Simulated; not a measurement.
# CH4, a composed functional: a self-consistent calculation at fixed positions

Program: an electronic-structure code (development build), plane waves with its own PAW datasets. The system is an isolated atom, molecule or cluster in a periodic box.

## Input

Lengths are in Å, energies in eV and positions fractional. Keys for the starting density, mixing and convergence are left out.

```yaml
crystal:
  lattice:
    - [11.347086, 0.0, 0.0]
    - [0.0, 11.250475, 0.0]
    - [0.0, 0.0, 11.330721]
  atoms:
    - { symbol: C, position: [0.511482289, 0.513197474, 0.516096545] }
    - { symbol: H, position: [0.482160269, 0.55816347, 0.429312858] }
    - { symbol: H, position: [0.571306306, 0.567625017, 0.554924635] }
    - { symbol: H, position: [0.428693694, 0.490896353, 0.570687142] }
    - { symbol: H, position: [0.531099919, 0.432374983, 0.487391655] }
kpoints:
  mp_grid: { grid: [1, 1, 1], shift: [0.0, 0.0, 0.0] }
magnetization:
  spin_polarized: false
scf:
  occupations: { method: fermi_dirac }
  lower_state_search: "off"
hamiltonian:
  pseudopotentials: { kind: paw }
  xc: { exchange: { rpbe: 0.31, slater: 0.69 }, correlation: lda }
basis:
  ecutwfc: 420
```

## Result

- Free energy: -311.5752 eV per cell, -62.3150 eV per atom (its zero depends on the PAW datasets)
- Energy extrapolated to zero smearing: -311.5752 eV per cell
- Valence electrons: 8
- k-points at the start of the run: 1
- Spin: not polarised

Electrons near each atom are the smooth valence density's integral over a sphere (radii in Å: C 1.06, H 0.66). The spheres may overlap, only waves up to 11 Å⁻¹ are summed, and the values aren't ionic charges.

| Atom | Electrons |
|---|---|
| C 1 | 4.66 |
| H 2 | 0.79 |
| H 3 | 0.96 |
| H 4 | 0.79 |
| H 5 | 1.00 |

Long-wave Fourier components of the smooth valence density, as its integral over the cell times exp(-iG·r), in electrons:

| h k l | d, Å | Re | Im |
|---|---|---|---|
| 1 0 0 | 11.347 | -7.51 | 0.36 |
| 0 0 1 | 11.331 | -7.47 | 0.65 |
| 0 1 0 | 11.251 | -7.49 | 0.62 |
| 1 0 1 | 8.018 | 7.00 | -0.93 |
| 1 0 -1 | 8.018 | 7.03 | 0.20 |
| 1 1 0 | 7.989 | 6.95 | -0.88 |
| 1 -1 0 | 7.989 | 7.11 | 0.26 |
| 0 1 1 | 7.984 | 6.97 | -1.18 |
| 0 1 -1 | 7.984 | 7.01 | 0.07 |
| 1 1 1 | 6.529 | -6.48 | 1.30 |
| 1 1 -1 | 6.529 | -6.53 | 0.35 |
| 1 -1 1 | 6.529 | -6.65 | 0.43 |
| 1 -1 -1 | 6.529 | -6.64 | -0.81 |
| 2 0 0 | 5.673 | 6.22 | -0.64 |

This state isn't known to be the ground state.
